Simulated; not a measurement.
# PdPtF6, r2SCAN: a self-consistent calculation at fixed positions

Program: an electronic-structure code (development build), plane waves with its own PAW datasets. The cell is strained, with displaced atoms. It was generated, and needn't be a real material.

## Input

Lengths are in Å, energies in eV and positions fractional. Keys for the starting density, mixing and convergence are left out.

```yaml
crystal:
  lattice:
    - [4.992709, -0.014131, -0.104318]
    - [-2.508593, 4.396501, -0.041363]
    - [-0.090651, -3.028575, 4.915011]
  atoms:
    - { symbol: Pd, position: [0.011546, 0.965994, 0.981509], spin: 1.0 }
    - { symbol: Pt, position: [0.515059, 0.019989, 0.573786] }
    - { symbol: F, position: [0.23, 0.132531, 0.734229] }
    - { symbol: F, position: [0.580738, 0.860961, 0.775581] }
    - { symbol: F, position: [0.876137, 0.433718, 0.690703] }
    - { symbol: F, position: [0.75701, 0.856637, 0.304392] }
    - { symbol: F, position: [0.414357, 0.111242, 0.233719] }
    - { symbol: F, position: [0.088728, 0.520175, 0.261073] }
kpoints:
  mp_grid: { grid: [5, 5, 4], shift: [0.5, 0.5, 0.5] }
magnetization:
  spin_polarized: true
scf:
  occupations: { method: gaussian, width: 0.01 }
hamiltonian:
  pseudopotentials: { kind: paw }
  xc: r2scan
basis:
  ecutwfc: 500
```

## Result

- Free energy: -24372.4039 eV per cell, -3046.5505 eV per atom (its zero depends on the PAW datasets)
- Energy extrapolated to zero smearing: -24372.4039 eV per cell
- Valence electrons: 78
- k-points at the start of the run: 50
- Spin: collinear
- Total spin moment of the cell: about 2.0 μB

Electrons near each atom are the smooth valence density's integral over a sphere (radii in Å: Pd 1.40, Pt 1.40, F 0.96). The spheres may overlap, only waves up to 11 Å⁻¹ are summed, and the values aren't ionic charges. The spin moments are the program's own, from other spheres that don't overlap.

| Atom | Electrons | Spin moment, μB |
|---|---|---|
| Pd 1 | 16.97 | 1.26 |
| Pt 2 | 17.82 | 0.06 |
| F 3 | 6.76 | 0.09 |
| F 4 | 6.83 | 0.05 |
| F 5 | 6.90 | 0.07 |
| F 6 | 6.64 | 0.03 |
| F 7 | 6.67 | 0.09 |
| F 8 | 6.66 | 0.08 |

Long-wave Fourier components of the smooth valence density, as the integral over the cell of the density times exp(-iG·r), in electrons:

| h k l | d, Å | Re | Im |
|---|---|---|---|
| 0 0 1 | 4.846 | -1.92 | 7.60 |
| 0 1 -1 | 4.250 | -0.39 | -3.64 |
| 1 -1 0 | 4.185 | -4.43 | -3.64 |
| 1 0 0 | 4.082 | 0.67 | 1.16 |
| 1 0 -1 | 3.813 | 22.7 | 0.07 |
| 1 -1 1 | 3.708 | 23.7 | -5.90 |
| 0 1 0 | 3.687 | 29.6 | 0.59 |
| 0 1 -2 | 2.859 | 20.5 | 3.95 |
| 1 -1 -1 | 2.810 | 18.8 | -0.66 |
| 1 0 1 | 2.708 | 14.4 | -7.42 |
| 1 -2 1 | 2.531 | 2.51 | -4.24 |
| 1 1 -1 | 2.515 | 3.36 | 0.27 |
| 2 -1 0 | 2.495 | 5.89 | -4.47 |
| 1 0 -2 | 2.479 | 6.82 | -6.08 |

This state isn't known to be the ground state.
